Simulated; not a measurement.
# BO, PBE: a self-consistent calculation at fixed positions

Program: an electronic-structure code (development build), plane waves with its own PAW datasets. The system is an isolated atom, molecule or cluster in a periodic box.

## Input

Lengths are in Å, energies in eV and positions fractional. Keys for the starting density, mixing and convergence are left out.

```yaml
crystal:
  lattice:
    - [7.763196, 0.0, 0.0]
    - [0.0, 8.816048, 0.0]
    - [0.0, 0.0, 9.144781]
  atoms:
    - { symbol: B, position: [0.783926, 0.745918, 0.761213] }
    - { symbol: O, position: [0.745802, 0.577223, 0.791168] }
kpoints:
  mp_grid: { grid: [1, 1, 1], shift: [0.0, 0.0, 0.0] }
magnetization:
  spin_polarized: false
scf:
  occupations: { method: fermi_dirac }
  lower_state_search: "off"
hamiltonian:
  pseudopotentials: { kind: paw }
  xc: pbe
basis:
  ecutwfc: 420
```

## Result

- Free energy: -717.8180 eV per cell, -358.9090 eV per atom (its zero depends on the PAW datasets)
- Energy extrapolated to zero smearing: -717.7287 eV per cell
- Valence electrons: 9
- k-points at the start of the run: 1
- Spin: not polarised

Electrons near each atom are the smooth valence density's integral over a sphere (radii in Å: B 1.15, O 0.95). The spheres may overlap, only waves up to 11 Å⁻¹ are summed, and the values aren't ionic charges.

| Atom | Electrons |
|---|---|
| B 1 | 2.37 |
| O 2 | 5.41 |

Long-wave Fourier components of the smooth valence density, as its integral over the cell times exp(-iG·r), in electrons:

| h k l | d, Å | Re | Im |
|---|---|---|---|
| 0 0 1 | 9.145 | 1.72 | 8.26 |
| 0 1 0 | 8.816 | -5.42 | 5.21 |
| 1 0 0 | 7.763 | 0.34 | 8.23 |
| 0 1 1 | 6.347 | -6.09 | -4.16 |
| 0 1 -1 | 6.347 | 3.46 | 5.86 |
| 1 0 1 | 5.918 | -7.58 | 1.91 |
| 1 0 -1 | 5.918 | 7.57 | 1.30 |
| 1 1 0 | 5.826 | -4.58 | -4.73 |
| 1 -1 0 | 5.826 | 4.83 | -5.45 |
| 1 1 1 | 4.914 | 3.62 | -5.44 |
| 1 1 -1 | 4.914 | -5.15 | 2.98 |
| 1 -1 1 | 4.914 | 5.86 | 3.19 |
| 1 -1 -1 | 4.914 | -4.22 | -5.68 |
| 0 0 2 | 4.572 | -6.44 | 2.88 |

This state isn't known to be the ground state.
